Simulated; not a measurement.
# Ta8Zn2P6, LDA: a self-consistent calculation at fixed positions

Program: an electronic-structure code (development build), plane waves with its own PAW datasets. The cell is a known structure type with other elements put in, at an estimated volume. It was generated, and needn't be a real material.

## Input

Lengths are in Å, energies in eV and positions fractional. Keys for the starting density, mixing and convergence are left out.

```yaml
crystal:
  lattice:
    - [1.722959, 2.984251, 0.0]
    - [-1.722959, 2.984251, 0.0]
    - [0.0, 0.0, 26.695537]
  atoms:
    - { symbol: Ta, position: [0.3333, 0.3334, 0.0548] }
    - { symbol: Ta, position: [0.6666, 0.6667, 0.5548] }
    - { symbol: Ta, position: [0.3333, 0.3334, 0.4452] }
    - { symbol: Ta, position: [0.6667, 0.6667, 0.9452] }
    - { symbol: Ta, position: [0.0, 0.0, 0.15801] }
    - { symbol: Ta, position: [0.0, 0.0, 0.65801] }
    - { symbol: Ta, position: [0.0, 0.0, 0.34199] }
    - { symbol: Ta, position: [0.0, 0.0, 0.84199] }
    - { symbol: Zn, position: [0.3333, 0.3334, 0.25] }
    - { symbol: Zn, position: [0.6666, 0.6667, 0.75] }
    - { symbol: P, position: [0.6667, 0.6666, 0.1079] }
    - { symbol: P, position: [0.3334, 0.3333, 0.6079] }
    - { symbol: P, position: [0.6667, 0.6666, 0.3921] }
    - { symbol: P, position: [0.3333, 0.3333, 0.8921] }
    - { symbol: P, position: [0.0, 0.0, 0.0] }
    - { symbol: P, position: [0.0, 0.0, 0.5] }
kpoints:
  mp_grid: { grid: [6, 6, 1], shift: [0.0, 0.0, 0.5] }
magnetization:
  spin_polarized: false
scf:
  occupations: { method: gaussian, width: 0.1463 }
  lower_state_search: "off"
hamiltonian:
  pseudopotentials: { kind: paw }
  xc: lda
basis:
  ecutwfc: 420
```

## Result

- Free energy: -88312.4581 eV per cell, -5519.5286 eV per atom (its zero depends on the PAW datasets)
- Energy extrapolated to zero smearing: -88312.3762 eV per cell
- Valence electrons: 158
- k-points at the start of the run: 20
- Spin: not polarised

Electrons near each atom are the smooth valence density's integral over a sphere (radii in Å: Ta 1.40, Zn 1.40, P 1.39). The spheres may overlap, only waves up to 11 Å⁻¹ are summed, and the values aren't ionic charges.

| Atom | Electrons |
|---|---|
| Ta 1 | 11.58 |
| Ta 2 | 11.58 |
| Ta 3 | 11.58 |
| Ta 4 | 11.58 |
| Ta 5 | 11.28 |
| Ta 6 | 11.28 |
| Ta 7 | 11.28 |
| Ta 8 | 11.28 |
| Zn 9 | 10.97 |
| Zn 10 | 10.97 |
| P 11 | 5.53 |
| P 12 | 5.53 |
| P 13 | 5.53 |
| P 14 | 5.53 |
| P 15 | 5.32 |
| P 16 | 5.32 |

Long-wave Fourier components of the smooth valence density, as its integral over the cell times exp(-iG·r), in electrons:

| h k l | d, Å | Re | Im |
|---|---|---|---|
| 0 0 2 | 13.348 | 8.45 | 0.00 |
| 0 0 4 | 6.674 | -6.14 | 0.00 |
| 0 0 6 | 4.449 | -3.94 | 0.00 |
| 0 0 8 | 3.337 | -1.60 | 0.00 |
| 0 1 0 | 2.984 | 4.41 | 0.01 |
| 1 0 0 | 2.984 | 4.41 | 0.00 |
| 1 1 0 | 2.984 | 4.42 | 0.00 |
| 0 1 1 | 2.966 | -18.2 | 0.01 |
| 0 1 -1 | 2.966 | 18.2 | -0.01 |
| 1 0 1 | 2.966 | -18.2 | 0.00 |
| 1 0 -1 | 2.966 | 18.2 | 0.01 |
| 1 1 1 | 2.966 | 18.2 | 0.00 |
| 1 1 -1 | 2.966 | -18.2 | 0.00 |
| 0 1 2 | 2.912 | -8.84 | 0.00 |

This state isn't known to be the ground state.
